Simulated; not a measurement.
# Mg2C2Rh6, r2SCAN: a self-consistent calculation at fixed positions

Program: an electronic-structure code (development build), plane waves with its own PAW datasets. The cell is disordered. It was generated, and needn't be a real material.

## Input

Lengths are in Å, energies in eV and positions fractional. Keys for the starting density, mixing and convergence are left out.

```yaml
crystal:
  lattice:
    - [5.108851, 0.349442, 0.984798]
    - [0.640779, 5.510237, 0.267365]
    - [0.237459, -0.197267, 5.197696]
  atoms:
    - { symbol: Mg, position: [0.724553, 0.912609, 0.186841] }
    - { symbol: Mg, position: [0.686148, 0.285072, 0.577706] }
    - { symbol: C, position: [0.256487, 0.474438, 0.012458] }
    - { symbol: C, position: [0.455934, 0.263931, 0.286454] }
    - { symbol: Rh, position: [0.702052, 0.490249, 0.008266] }
    - { symbol: Rh, position: [0.831091, 0.830516, 0.682733] }
    - { symbol: Rh, position: [0.318014, 0.855138, 0.805492] }
    - { symbol: Rh, position: [0.124865, 0.095227, 0.249338] }
    - { symbol: Rh, position: [0.285889, 0.64971, 0.37602] }
    - { symbol: Rh, position: [0.148042, 0.302117, 0.68479] }
kpoints:
  mp_grid: { grid: [4, 4, 4], shift: [0.5, 0.0, 0.5] }
magnetization:
  spin_polarized: false
scf:
  occupations: { method: fermi_dirac, width: 0.0857 }
  lower_state_search: "off"
hamiltonian:
  pseudopotentials: { kind: paw }
  xc: r2scan
total_charge: 2
basis:
  ecutwfc: 500
```

## Result

- Free energy: -42871.1222 eV per cell, -4287.1122 eV per atom (its zero depends on the PAW datasets)
- Energy extrapolated to zero smearing: -42870.9886 eV per cell
- Valence electrons: 128
- k-points at the start of the run: 32
- Spin: not polarised

Electrons near each atom are the smooth valence density's integral over a sphere (radii in Å: Mg 1.40, C 1.06, Rh 1.40). The spheres may overlap, only waves up to 11 Å⁻¹ are summed, and the values aren't ionic charges.

| Atom | Electrons |
|---|---|
| Mg 1 | 9.14 |
| Mg 2 | 9.24 |
| C 3 | 3.31 |
| C 4 | 3.57 |
| Rh 5 | 16.21 |
| Rh 6 | 16.13 |
| Rh 7 | 16.03 |
| Rh 8 | 16.19 |
| Rh 9 | 16.31 |
| Rh 10 | 16.22 |

Long-wave Fourier components of the smooth valence density, as its integral over the cell times exp(-iG·r), in electrons:

| h k l | d, Å | Re | Im |
|---|---|---|---|
| 0 1 0 | 5.452 | 2.26 | 5.33 |
| 0 0 1 | 5.064 | -4.31 | 7.20 |
| 1 0 0 | 4.981 | 4.25 | -9.89 |
| 1 1 0 | 4.085 | 7.58 | -11.1 |
| 1 0 1 | 4.052 | -10.8 | 14.0 |
| 0 1 -1 | 3.765 | -0.28 | 6.11 |
| 0 1 1 | 3.658 | -7.56 | 2.15 |
| 1 1 1 | 3.478 | -0.88 | -30.3 |
| 1 -1 0 | 3.372 | 11.7 | 4.81 |
| 1 0 -1 | 3.200 | -2.07 | 6.37 |
| 1 -1 1 | 3.065 | 7.17 | -18.0 |
| 1 1 -1 | 2.946 | -5.45 | -5.11 |
| 0 2 0 | 2.726 | -8.21 | 16.2 |
| 1 2 0 | 2.609 | -19.8 | 5.75 |

This state isn't known to be the ground state.
